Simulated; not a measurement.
# F12Ta2Ag, r2SCAN: a self-consistent calculation at fixed positions

Program: an electronic-structure code (development build), plane waves with its own PAW datasets. The cell is a slab in vacuum. It was generated, and needn't be a real material.

## Input

Lengths are in Å, energies in eV and positions fractional. Keys for the starting density, mixing and convergence are left out.

```yaml
crystal:
  lattice:
    - [5.302591, 0.0, 0.0]
    - [-2.329498, -8.524692, 0.0]
    - [0.0, 0.0, 21.20188865]
  atoms:
    - { symbol: F, position: [0.952463, 0.150332, 0.51199865] }
    - { symbol: F, position: [0.319014, 0.86614, 0.40939507] }
    - { symbol: F, position: [0.704585, 0.262052, 0.59909232] }
    - { symbol: F, position: [0.011377, 0.827308, 0.54576479] }
    - { symbol: F, position: [0.001059, 0.468823, 0.52412392] }
    - { symbol: F, position: [0.277634, 0.567063, 0.40090768] }
    - { symbol: F, position: [0.494687, 0.392193, 0.50671977] }
    - { symbol: F, position: [0.775518, 0.627686, 0.4173383] }
    - { symbol: F, position: [0.483418, 0.110755, 0.49871277] }
    - { symbol: F, position: [0.805515, 0.919836, 0.41991457] }
    - { symbol: Ta, position: [0.758629, 0.290506, 0.51000662] }
    - { symbol: Ta, position: [0.541837, 0.741756, 0.41498916] }
    - { symbol: F, position: [0.799206, 0.287073, 0.42657087] }
    - { symbol: F, position: [0.482696, 0.747978, 0.49974644] }
    - { symbol: Ag, position: [0.145145, 0.024818, 0.45961734] }
kpoints:
  mp_grid: { grid: [4, 2, 1], shift: [0.5, 0.0, 0.0] }
magnetization:
  spin_polarized: false
scf:
  occupations: { method: fermi_dirac }
  lower_state_search: "off"
hamiltonian:
  pseudopotentials: { kind: paw }
  xc: r2scan
efield:
  axis: 3
  dipole_correction: true
  amplitude: -0.15
basis:
  ecutwfc: 500
```

## Result

- Free energy: -37213.4378 eV per cell, -2480.8959 eV per atom (its zero depends on the PAW datasets)
- Energy extrapolated to zero smearing: -37213.3048 eV per cell
- Valence electrons: 129
- k-points at the start of the run: 4
- Spin: not polarised

Electrons near each atom are the smooth valence density's integral over a sphere (radii in Å: F 0.96, Ta 1.40, Ag 1.40). The spheres may overlap, only waves up to 11 Å⁻¹ are summed, and the values aren't ionic charges.

| Atom | Electrons |
|---|---|
| F 1 | 6.89 |
| F 2 | 6.86 |
| F 3 | 6.75 |
| F 4 | 6.49 |
| F 5 | 6.82 |
| F 6 | 6.79 |
| F 7 | 6.80 |
| F 8 | 6.81 |
| F 9 | 6.88 |
| F 10 | 6.89 |
| Ta 11 | 13.18 |
| Ta 12 | 12.90 |
| F 13 | 6.86 |
| F 14 | 6.72 |
| Ag 15 | 18.28 |

Long-wave Fourier components of the smooth valence density, as its integral over the cell times exp(-iG·r), in electrons:

| h k l | d, Å | Re | Im |
|---|---|---|---|
| 0 0 1 | 21.202 | -119 | -19.9 |
| 0 0 2 | 10.601 | 92.0 | 33.6 |
| 0 1 0 | 8.525 | 11.7 | -2.69 |
| 0 1 1 | 7.909 | 2.20 | 1.44 |
| 0 1 -1 | 7.909 | -25.6 | 7.78 |
| 0 0 3 | 7.067 | -56.9 | -37.1 |
| 0 1 2 | 6.643 | -11.0 | -3.08 |
| 0 1 -2 | 6.643 | 33.9 | -16.2 |
| 0 1 3 | 5.441 | 12.3 | 5.80 |
| 0 1 -3 | 5.441 | -33.1 | 26.2 |
| 0 0 4 | 5.301 | 24.0 | 30.0 |
| 1 0 0 | 5.115 | 0.70 | 11.7 |
| 1 -1 0 | 5.007 | -8.01 | -3.12 |
| 1 0 1 | 4.972 | -5.89 | -6.63 |

This state isn't known to be the ground state.
